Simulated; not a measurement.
# ZnF6Sn, r2SCAN: a self-consistent calculation at fixed positions

Program: an electronic-structure code (development build), plane waves with its own PAW datasets. The cell is strained, with displaced atoms. It was generated, and needn't be a real material.

## Input

Lengths are in Å, energies in eV and positions fractional. Keys for the starting density, mixing and convergence are left out.

```yaml
crystal:
  lattice:
    - [5.230774, 0.009973, -0.000672]
    - [-2.606751, 4.510687, 0.004411]
    - [-2.613101, 1.504388, 4.608252]
  atoms:
    - { symbol: Zn, position: [0.484233, 0.523039, 0.506147] }
    - { symbol: F, position: [0.401748, 0.992137, 0.220967] }
    - { symbol: F, position: [0.001493, 0.20397, 0.257429] }
    - { symbol: F, position: [0.831193, 0.616354, 0.268412] }
    - { symbol: F, position: [0.564806, 0.037147, 0.737608] }
    - { symbol: F, position: [0.936623, 0.756406, 0.718879] }
    - { symbol: F, position: [0.234906, 0.456296, 0.764053] }
    - { symbol: Sn, position: [0.024585, 0.003898, 0.03886] }
kpoints:
  mp_grid: { grid: [4, 4, 4], shift: [0.0, 0.0, 0.5] }
magnetization:
  spin_polarized: false
scf:
  occupations: { method: gaussian, width: 0.1675 }
  lower_state_search: "off"
hamiltonian:
  pseudopotentials: { kind: paw }
  xc: r2scan
basis:
  ecutwfc: 500
```

## Result

- Free energy: -14223.4162 eV per cell, -1777.9270 eV per atom (its zero depends on the PAW datasets)
- Energy extrapolated to zero smearing: -14223.4162 eV per cell
- Valence electrons: 68
- k-points at the start of the run: 32
- Spin: not polarised

Electrons near each atom are the smooth valence density's integral over a sphere (radii in Å: Zn 1.40, F 0.96, Sn 1.40). The spheres may overlap, only waves up to 11 Å⁻¹ are summed, and the values aren't ionic charges.

| Atom | Electrons |
|---|---|
| Zn 1 | 10.65 |
| F 2 | 6.84 |
| F 3 | 6.71 |
| F 4 | 6.78 |
| F 5 | 6.65 |
| F 6 | 6.66 |
| F 7 | 6.68 |
| Sn 8 | 12.93 |

Long-wave Fourier components of the smooth valence density, as the integral over the cell of the density times exp(-iG·r), in electrons:

| h k l | d, Å | Re | Im |
|---|---|---|---|
| 0 0 1 | 4.607 | -0.79 | -1.98 |
| 1 0 0 | 4.309 | 5.26 | -1.94 |
| 1 -1 -1 | 4.296 | 4.65 | 0.32 |
| 0 1 0 | 4.290 | 4.22 | 2.74 |
| 1 0 -1 | 3.789 | 13.1 | 3.37 |
| 0 1 1 | 3.783 | 14.0 | -8.40 |
| 1 -1 0 | 3.780 | 13.8 | -0.88 |
| 1 0 1 | 2.749 | 15.6 | -7.70 |
| 1 -1 -2 | 2.746 | 21.0 | 4.14 |
| 0 1 -1 | 2.741 | 19.3 | 2.13 |
| 2 -1 -1 | 2.615 | -1.10 | -0.43 |
| 1 1 0 | 2.614 | -0.27 | 1.21 |
| 1 -2 -1 | 2.605 | 4.73 | 2.41 |
| 0 1 2 | 2.359 | -2.43 | -6.30 |

This state isn't known to be the ground state.
